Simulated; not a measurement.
# Ca2Sb2Cd2, PBE: a self-consistent calculation at fixed positions

Program: an electronic-structure code (development build), plane waves with its own PAW datasets. The cell is a known structure type with other elements put in, at an estimated volume. It was generated, and needn't be a real material.

## Input

Lengths are in Å, energies in eV and positions fractional. Keys for the starting density, mixing and convergence are left out.

```yaml
crystal:
  lattice:
    - [4.643546, 0.0, 0.0]
    - [-2.321773, 4.02143, 0.0]
    - [0.0, 0.0, 8.498389]
  atoms:
    - { symbol: Ca, position: [0.0, 0.0, 0.0] }
    - { symbol: Ca, position: [0.0, 0.0, 0.5] }
    - { symbol: Sb, position: [0.3333, 0.6667, 0.75] }
    - { symbol: Sb, position: [0.6666, 0.3333, 0.25] }
    - { symbol: Cd, position: [0.3333, 0.6667, 0.25] }
    - { symbol: Cd, position: [0.6666, 0.3333, 0.75] }
kpoints:
  mp_grid: { grid: [5, 5, 2], shift: [0.0, 0.0, 0.0] }
magnetization:
  spin_polarized: false
scf:
  occupations: { method: fermi_dirac }
  lower_state_search: "off"
hamiltonian:
  pseudopotentials: { kind: paw }
  xc: pbe
basis:
  ecutwfc: 420
```

## Result

- Free energy: -33113.9271 eV per cell, -5518.9879 eV per atom (its zero depends on the PAW datasets)
- Energy extrapolated to zero smearing: -33113.8693 eV per cell
- Valence electrons: 90
- k-points at the start of the run: 18
- Spin: not polarised

Electrons near each atom are the smooth valence density's integral over a sphere (radii in Å: Ca 1.40, Sb 1.40, Cd 1.40). The spheres may overlap, only waves up to 11 Å⁻¹ are summed, and the values aren't ionic charges.

| Atom | Electrons |
|---|---|
| Ca 1 | 8.41 |
| Ca 2 | 8.41 |
| Sb 3 | 13.27 |
| Sb 4 | 13.27 |
| Cd 5 | 18.95 |
| Cd 6 | 18.95 |

Long-wave Fourier components of the smooth valence density, as its integral over the cell times exp(-iG·r), in electrons:

| h k l | d, Å | Re | Im |
|---|---|---|---|
| 0 0 2 | 4.249 | -40.5 | 0.00 |
| 0 1 0 | 4.021 | -13.0 | 0.00 |
| 1 0 0 | 4.021 | -13.0 | -0.01 |
| 1 -1 0 | 4.021 | -13.0 | -0.01 |
| 0 1 1 | 3.635 | 8.27 | 0.00 |
| 0 1 -1 | 3.635 | -8.27 | 0.00 |
| 1 0 1 | 3.635 | -8.27 | 0.00 |
| 1 0 -1 | 3.635 | 8.27 | 0.00 |
| 1 -1 1 | 3.635 | 8.27 | 0.00 |
| 1 -1 -1 | 3.635 | -8.27 | 0.00 |
| 0 1 2 | 2.921 | 32.7 | 0.00 |
| 0 1 -2 | 2.921 | 32.7 | 0.00 |
| 1 0 2 | 2.921 | 32.7 | 0.01 |
| 1 0 -2 | 2.921 | 32.7 | 0.01 |

This state isn't known to be the ground state.
